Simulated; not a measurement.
# Cu6S6, PBE: a self-consistent calculation at fixed positions

Program: an electronic-structure code (development build), plane waves with its own PAW datasets. The cell is a slab in vacuum. It was generated, and needn't be a real material.

## Input

Lengths are in Å, energies in eV and positions fractional. Keys for the starting density, mixing and convergence are left out.

```yaml
crystal:
  lattice:
    - [3.843612, 0.0, 0.0]
    - [0.343141, 16.317534, 0.0]
    - [0.0, 0.0, 19.59253172]
  atoms:
    - { symbol: Cu, position: [0.566221, 0.248149, 0.50709897] }
    - { symbol: Cu, position: [0.960131, 0.749664, 0.5508306] }
    - { symbol: Cu, position: [0.564988, 0.889366, 0.51139] }
    - { symbol: Cu, position: [0.988101, 0.387598, 0.56219612] }
    - { symbol: Cu, position: [0.561294, 0.607844, 0.5000559] }
    - { symbol: Cu, position: [0.056119, 0.096732, 0.56616122] }
    - { symbol: S, position: [0.520972, 0.738537, 0.49606376] }
    - { symbol: S, position: [0.998658, 0.247988, 0.54623046] }
    - { symbol: S, position: [0.082009, 0.932749, 0.43383878] }
    - { symbol: S, position: [0.091697, 0.43543, 0.44762092] }
    - { symbol: S, position: [0.108806, 0.558332, 0.44461603] }
    - { symbol: S, position: [0.050032, 0.057292, 0.44095931] }
kpoints:
  mp_grid: { grid: [5, 2, 1], shift: [0.0, 0.5, 0.0] }
magnetization:
  spin_polarized: false
scf:
  occupations: { method: fermi_dirac }
  lower_state_search: "off"
hamiltonian:
  pseudopotentials: { kind: paw }
  xc: pbe
efield:
  axis: 3
  dipole_correction: true
  amplitude: 0.044
basis:
  ecutwfc: 420
```

## Result

- Free energy: -45157.1853 eV per cell, -3763.0988 eV per atom (its zero depends on the PAW datasets)
- Energy extrapolated to zero smearing: -45157.0554 eV per cell
- Valence electrons: 150
- k-points at the start of the run: 5
- Spin: not polarised

Electrons near each atom are the smooth valence density's integral over a sphere (radii in Å: Cu 1.40, S 1.32). The spheres may overlap, only waves up to 11 Å⁻¹ are summed, and the values aren't ionic charges.

| Atom | Electrons |
|---|---|
| Cu 1 | 18.98 |
| Cu 2 | 18.59 |
| Cu 3 | 18.12 |
| Cu 4 | 18.22 |
| Cu 5 | 18.63 |
| Cu 6 | 18.03 |
| S 7 | 5.61 |
| S 8 | 5.92 |
| S 9 | 5.31 |
| S 10 | 5.33 |
| S 11 | 5.47 |
| S 12 | 5.25 |

Long-wave Fourier components of the smooth valence density, as its integral over the cell times exp(-iG·r), in electrons:

| h k l | d, Å | Re | Im |
|---|---|---|---|
| 0 0 1 | 19.593 | -143 | 15.9 |
| 0 1 0 | 16.317 | 0.73 | 0.98 |
| 0 1 1 | 12.539 | 4.78 | -0.72 |
| 0 1 -1 | 12.539 | -5.27 | -3.31 |
| 0 0 2 | 9.796 | 122 | -29.7 |
| 0 1 2 | 8.399 | -9.68 | 2.25 |
| 0 1 -2 | 8.399 | 7.67 | 7.34 |
| 0 2 0 | 8.159 | -15.6 | 0.39 |
| 0 2 1 | 7.532 | 15.4 | -9.85 |
| 0 2 -1 | 7.532 | 16.9 | 9.13 |
| 0 0 3 | 6.531 | -93.0 | 39.6 |
| 0 2 2 | 6.269 | -15.6 | 17.5 |
| 0 2 -2 | 6.269 | -19.2 | -17.0 |
| 0 1 3 | 6.063 | 12.6 | -4.86 |

This state isn't known to be the ground state.
